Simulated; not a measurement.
# Hg2Er2, r2SCAN: a self-consistent calculation at fixed positions

Program: an electronic-structure code (development build), plane waves with its own PAW datasets. The cell matches entry 1524575 of the Crystallography Open Database, at 0.975 times its volume per atom.

## Input

Lengths are in Å, energies in eV and positions fractional. Keys for the starting density, mixing and convergence are left out.

```yaml
crystal:
  lattice:
    - [3.61423087, 0.0, 0.0]
    - [0.0, 3.61423087, 0.0]
    - [0.0, 0.0, 7.22846174]
  atoms:
    - { symbol: Hg, position: [0.5, 0.5, 0.25] }
    - { symbol: Hg, position: [0.5, 0.5, 0.75] }
    - { symbol: Er, position: [0.0, 0.0, 0.0] }
    - { symbol: Er, position: [0.0, 0.0, 0.5] }
kpoints:
  mp_grid: { grid: [5, 5, 3], shift: [0.0, 0.0, 0.5] }
magnetization:
  spin_polarized: true
scf:
  occupations: { method: fermi_dirac, width: 0.0246 }
hamiltonian:
  pseudopotentials: { kind: paw }
  xc: r2scan
basis:
  ecutwfc: 500
```

## Result

- Free energy: -51857.0924 eV per cell, -12964.2731 eV per atom (its zero depends on the PAW datasets)
- Energy extrapolated to zero smearing: -51857.0861 eV per cell
- Valence electrons: 84
- k-points at the start of the run: 38 (the crystal's symmetry wasn't imposed)
- Spin: collinear
- Total spin moment of the cell: about 5.8 μB

Electrons near each atom are the smooth valence density's integral over a sphere (radii in Å: Hg 1.40, Er 1.40). The spheres may overlap, only waves up to 11 Å⁻¹ are summed, and the values aren't ionic charges. The spin moments are the program's own, from other spheres that don't overlap.

| Atom | Electrons | Spin moment, μB |
|---|---|---|
| Hg 1 | 18.78 | 0.00 |
| Hg 2 | 18.78 | 0.00 |
| Er 3 | 19.84 | 2.83 |
| Er 4 | 19.84 | 2.83 |

Long-wave Fourier components of the smooth valence density, as its integral over the cell times exp(-iG·r), in electrons:

| h k l | d, Å | Re | Im |
|---|---|---|---|
| 0 0 2 | 3.614 | 3.34 | 0.00 |
| 0 1 0 | 3.614 | 3.31 | 0.00 |
| 1 0 0 | 3.614 | 3.31 | 0.00 |
| 0 1 2 | 2.556 | 47.0 | 0.00 |
| 0 1 -2 | 2.556 | 47.0 | 0.00 |
| 1 0 2 | 2.556 | 47.0 | 0.00 |
| 1 0 -2 | 2.556 | 47.0 | 0.00 |
| 1 1 0 | 2.556 | 47.0 | 0.00 |
| 1 -1 0 | 2.556 | 47.0 | 0.00 |
| 1 1 2 | 2.087 | 5.13 | 0.00 |
| 1 1 -2 | 2.087 | 5.13 | 0.00 |
| 1 -1 2 | 2.087 | 5.13 | 0.00 |
| 1 -1 -2 | 2.087 | 5.13 | 0.00 |
| 0 0 4 | 1.807 | 30.8 | 0.00 |

This state isn't known to be the ground state. An open f shell has many self-consistent states, and a run often ends in a higher one.
